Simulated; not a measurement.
# Pd2Te2, r2SCAN +U: a self-consistent calculation at fixed positions

Program: an electronic-structure code (development build), plane waves with its own PAW datasets. The cell is a known structure type with other elements put in, at an estimated volume. It was generated, and needn't be a real material.

## Input

Lengths are in Å, energies in eV and positions fractional. Keys for the starting density, mixing and convergence are left out.

```yaml
crystal:
  lattice:
    - [3.00616877, 3.00616877, 0.0]
    - [-3.00616877, 3.00616877, 0.0]
    - [0.0, 0.0, 6.01233754]
  atoms:
    - { symbol: Pd, position: [0.0, 0.0, 0.0], spin: 2.0 }
    - { symbol: Pd, position: [0.5, 0.5, 0.5], spin: 2.0 }
    - { symbol: Te, position: [0.0, 0.0, 0.5] }
    - { symbol: Te, position: [0.5, 0.5, 0.0] }
kpoints:
  mp_grid: { grid: [4, 4, 3], shift: [0.5, 0.5, 0.5] }
magnetization:
  spin_polarized: true
scf:
  occupations: { method: fermi_dirac, width: 0.0607 }
hamiltonian:
  pseudopotentials: { kind: paw }
  xc: r2scan
  hubbard:
    projectors: all-electron-ortho-atomic
    sites: [{ species: Pd, l: d, u_eff: 3.32 }]
basis:
  ecutwfc: 500
```

## Result

- Free energy: -27959.2688 eV per cell, -6989.8172 eV per atom (its zero depends on the PAW datasets)
- Energy extrapolated to zero smearing: -27959.2498 eV per cell
- Valence electrons: 68
- k-points at the start of the run: 6
- Spin: collinear, with every site's spin moment under 0.01 μB

Electrons near each atom are the smooth valence density's integral over a sphere (radii in Å: Pd 1.40, Te 1.40). The spheres may overlap, only waves up to 11 Å⁻¹ are summed, and the values aren't ionic charges.

| Atom | Electrons |
|---|---|
| Pd 1 | 17.07 |
| Pd 2 | 17.07 |
| Te 3 | 13.88 |
| Te 4 | 13.88 |

Long-wave Fourier components of the smooth valence density, as the integral over the cell of the density times exp(-iG·r), in electrons:

| h k l | d, Å | Re | Im |
|---|---|---|---|
| 0 1 1 | 3.471 | 4.98 | 0.00 |
| 0 1 -1 | 3.471 | 4.98 | 0.00 |
| 1 0 1 | 3.471 | 4.98 | 0.00 |
| 1 0 -1 | 3.471 | 4.98 | 0.00 |
| 0 0 2 | 3.006 | 42.0 | 0.00 |
| 1 1 0 | 3.006 | 42.0 | 0.00 |
| 1 -1 0 | 3.006 | 42.0 | 0.00 |
| 0 2 0 | 2.126 | 29.3 | 0.00 |
| 1 1 2 | 2.126 | 29.2 | 0.00 |
| 1 1 -2 | 2.126 | 29.2 | 0.00 |
| 1 -1 2 | 2.126 | 29.2 | 0.00 |
| 1 -1 -2 | 2.126 | 29.2 | 0.00 |
| 2 0 0 | 2.126 | 29.3 | 0.00 |
| 0 1 3 | 1.813 | 2.21 | 0.00 |

This state isn't known to be the ground state.
